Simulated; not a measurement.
# Ta2S4Cu2, r2SCAN: a self-consistent calculation at fixed positions

Program: an electronic-structure code (development build), plane waves with its own PAW datasets. The cell is a known structure type with other elements put in, at an estimated volume. It was generated, and needn't be a real material.

## Input

Lengths are in Å, energies in eV and positions fractional. Keys for the starting density, mixing and convergence are left out.

```yaml
crystal:
  lattice:
    - [1.54321491, 2.67292427, 0.0]
    - [-1.54321491, 2.67292427, 0.0]
    - [0.0, 0.0, 16.28376918]
  atoms:
    - { symbol: Ta, position: [0.3333, 0.3334, 0.25] }
    - { symbol: Ta, position: [0.6666, 0.6667, 0.75] }
    - { symbol: S, position: [0.0, 0.0, 0.16] }
    - { symbol: S, position: [0.0, 0.0, 0.66] }
    - { symbol: S, position: [0.0, 0.0, 0.34] }
    - { symbol: S, position: [0.0, 0.0, 0.84] }
    - { symbol: Cu, position: [0.0, 0.0, 0.0] }
    - { symbol: Cu, position: [0.0, 0.0, 0.5] }
kpoints:
  mp_grid: { grid: [7, 7, 2], shift: [0.0, 0.0, 0.5] }
magnetization:
  spin_polarized: true
scf:
  occupations: { method: fermi_dirac }
hamiltonian:
  pseudopotentials: { kind: paw }
  xc: r2scan
basis:
  ecutwfc: 500
```

## Result

- Free energy: -36777.4484 eV per cell, -4597.1811 eV per atom (its zero depends on the PAW datasets)
- Energy extrapolated to zero smearing: -36777.4037 eV per cell
- Valence electrons: 88
- k-points at the start of the run: 16
- Spin: collinear, with every site's spin moment under 0.01 μB

Electrons near each atom are the smooth valence density's integral over a sphere (radii in Å: Ta 1.40, S 1.32, Cu 1.40). The spheres may overlap, only waves up to 11 Å⁻¹ are summed, and the values aren't ionic charges.

| Atom | Electrons |
|---|---|
| Ta 1 | 12.18 |
| Ta 2 | 12.18 |
| S 3 | 5.84 |
| S 4 | 5.84 |
| S 5 | 5.84 |
| S 6 | 5.84 |
| Cu 7 | 18.07 |
| Cu 8 | 18.07 |

Long-wave Fourier components of the smooth valence density, as its integral over the cell times exp(-iG·r), in electrons:

| h k l | d, Å | Re | Im |
|---|---|---|---|
| 0 0 2 | 8.142 | 3.83 | 0.00 |
| 0 0 4 | 4.071 | 40.2 | 0.00 |
| 0 0 6 | 2.714 | 24.6 | 0.00 |
| 0 1 0 | 2.673 | 30.3 | 0.00 |
| 1 0 0 | 2.673 | 30.3 | 0.00 |
| 1 1 0 | 2.673 | 30.3 | 0.00 |
| 0 1 1 | 2.638 | -9.78 | 0.00 |
| 0 1 -1 | 2.638 | 9.78 | 0.00 |
| 1 0 1 | 2.638 | -9.78 | 0.00 |
| 1 0 -1 | 2.638 | 9.78 | 0.00 |
| 1 1 1 | 2.638 | 9.78 | 0.00 |
| 1 1 -1 | 2.638 | -9.78 | 0.00 |
| 0 1 2 | 2.540 | 28.9 | 0.00 |
| 0 1 -2 | 2.540 | 28.9 | 0.00 |

This state isn't known to be the ground state.
